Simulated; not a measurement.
# Nd2Fe2Ge4, PBE +U: a self-consistent calculation at fixed positions

Program: an electronic-structure code (development build), plane waves with its own PAW datasets. The cell is a known structure type with other elements put in, at an estimated volume. It was generated, and needn't be a real material.

## Input

Lengths are in Å, energies in eV and positions fractional. Keys for the starting density, mixing and convergence are left out.

```yaml
crystal:
  lattice:
    - [4.21619296, 0.0, 0.0]
    - [2.10809648, -8.74715081, 0.0]
    - [0.0, 0.0, -4.13750123]
  atoms:
    - { symbol: Nd, position: [0.1043, 0.7914, 0.75] }
    - { symbol: Nd, position: [0.8957, 0.2086, 0.25] }
    - { symbol: Fe, position: [0.7502, 0.4996, 0.75] }
    - { symbol: Fe, position: [0.2498, 0.5004, 0.25] }
    - { symbol: Ge, position: [0.464, 0.072, 0.75] }
    - { symbol: Ge, position: [0.536, 0.928, 0.25] }
    - { symbol: Ge, position: [0.319, 0.362, 0.75] }
    - { symbol: Ge, position: [0.681, 0.638, 0.25] }
kpoints:
  mp_grid: { grid: [5, 2, 4], shift: [0.0, 0.0, 0.0] }
magnetization:
  spin_polarized: true
scf:
  occupations: { method: fermi_dirac }
hamiltonian:
  pseudopotentials: { kind: paw }
  xc: pbe
  hubbard:
    projectors: all-electron-ortho-atomic
    sites:
      - { species: Fe, l: d, u: 5.56, j: 0.91 }
      - { species: Nd, l: f, u: 8.13, j: 0.86 }
basis:
  ecutwfc: 420
```

## Result

- Free energy: -40803.0807 eV per cell, -5100.3851 eV per atom (its zero depends on the PAW datasets)
- Energy extrapolated to zero smearing: -40803.0371 eV per cell
- Valence electrons: 116
- k-points at the start of the run: 22 (the crystal's symmetry wasn't imposed)
- Spin: collinear
- Total spin moment of the cell: about 0.0 μB

Electrons near each atom are the smooth valence density's integral over a sphere (radii in Å: Nd 1.40, Fe 1.40, Ge 1.40). The spheres may overlap, only waves up to 11 Å⁻¹ are summed, and the values aren't ionic charges. The spin moments are the program's own, from other spheres that don't overlap.

| Atom | Electrons | Spin moment, μB |
|---|---|---|
| Nd 1 | 11.51 | 3.05 |
| Nd 2 | 11.51 | -3.05 |
| Fe 3 | 15.78 | 2.56 |
| Fe 4 | 15.78 | -2.56 |
| Ge 5 | 13.23 | 0.00 |
| Ge 6 | 13.23 | 0.00 |
| Ge 7 | 13.37 | 0.03 |
| Ge 8 | 13.37 | -0.03 |

Long-wave Fourier components of the smooth valence density, as its integral over the cell times exp(-iG·r), in electrons:

| h k l | d, Å | Re | Im |
|---|---|---|---|
| 0 1 0 | 8.747 | -17.4 | 0.00 |
| 0 2 0 | 4.374 | 21.2 | 0.00 |
| 1 0 0 | 4.099 | -17.2 | 0.00 |
| 1 1 0 | 4.099 | -17.2 | 0.00 |
| 0 1 1 | 3.740 | 10.1 | 0.00 |
| 0 1 -1 | 3.740 | -10.1 | 0.00 |
| 1 2 0 | 3.417 | -1.90 | 0.00 |
| 1 -1 0 | 3.417 | -1.91 | 0.00 |
| 0 2 1 | 3.006 | -10.3 | 0.00 |
| 0 2 -1 | 3.006 | 10.3 | 0.00 |
| 0 3 0 | 2.916 | -10.7 | 0.00 |
| 1 0 1 | 2.912 | 6.54 | 0.00 |
| 1 0 -1 | 2.912 | -6.55 | 0.00 |
| 1 1 1 | 2.912 | -6.54 | 0.00 |

A later search on this cell and these settings reached a lower state, so the state above isn't the ground state. An open f shell has many self-consistent states, and a run often ends in a higher one.
